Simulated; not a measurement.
# Si2S2Hf2, PBE with spin-orbit coupling: a self-consistent calculation at fixed positions

Program: an electronic-structure code (development build), plane waves with its own PAW datasets. The cell is strained, with displaced atoms. It was generated, and needn't be a real material.

## Input

Lengths are in Å, energies in eV and positions fractional. Keys for the starting density, mixing and convergence are left out.

```yaml
crystal:
  lattice:
    - [3.480689, -0.028605, 0.016023]
    - [-0.028605, 3.676142, -0.026445]
    - [0.036415, -0.060103, 8.020856]
  atoms:
    - { symbol: Si, position: [0.007118, 0.020248, 0.001519] }
    - { symbol: Si, position: [0.501344, 0.476032, 0.994505] }
    - { symbol: S, position: [0.977427, 0.468559, 0.608157] }
    - { symbol: S, position: [0.47487, 0.97278, 0.385058] }
    - { symbol: Hf, position: [0.997122, 0.485815, 0.258039] }
    - { symbol: Hf, position: [0.489619, 0.992984, 0.729242] }
kpoints:
  mp_grid: { grid: [5, 5, 3], shift: [0.0, 0.5, 0.5] }
magnetization:
  noncollinear: true
  spin_orbit: true
scf:
  occupations: { method: fermi_dirac }
hamiltonian:
  pseudopotentials: { kind: paw_fr }
  xc: pbe
basis:
  ecutwfc: 420
```

## Result

- Free energy: -34562.2211 eV per cell, -5760.3702 eV per atom (its zero depends on the PAW datasets)
- Energy extrapolated to zero smearing: -34562.2096 eV per cell
- Valence electrons: 72
- k-points at the start of the run: 38
- Spin: spinor wavefunctions, with every site's spin moment under 0.01 μB

Electrons near each atom are the smooth valence density's integral over a sphere (radii in Å: Si 1.40, S 1.32, Hf 1.40). The spheres may overlap, only waves up to 11 Å⁻¹ are summed, and the values aren't ionic charges.

| Atom | Electrons |
|---|---|
| Si 1 | 3.68 |
| Si 2 | 3.68 |
| S 3 | 5.45 |
| S 4 | 5.44 |
| Hf 5 | 24.00 |
| Hf 6 | 23.97 |

Long-wave Fourier components of the smooth valence density, as the integral over the cell of the density times exp(-iG·r), in electrons:

| h k l | d, Å | Re | Im |
|---|---|---|---|
| 0 0 1 | 8.020 | -5.77 | -0.27 |
| 0 0 2 | 4.010 | -34.6 | -3.04 |
| 0 1 0 | 3.675 | 0.07 | -1.49 |
| 1 0 0 | 3.480 | 0.05 | -1.01 |
| 0 1 -1 | 3.360 | 0.29 | -33.3 |
| 0 1 1 | 3.323 | -3.10 | 32.4 |
| 1 0 1 | 3.203 | 2.27 | -32.2 |
| 1 0 -1 | 3.182 | 0.43 | 32.3 |
| 0 1 -2 | 2.729 | 0.74 | 1.95 |
| 0 1 2 | 2.690 | -0.25 | -1.11 |
| 0 0 3 | 2.673 | 11.8 | 1.18 |
| 1 0 2 | 2.640 | 0.03 | 2.25 |
| 1 0 -2 | 2.617 | -0.65 | -0.89 |
| 1 -1 0 | 2.547 | -33.3 | 0.85 |

This state isn't known to be the ground state.
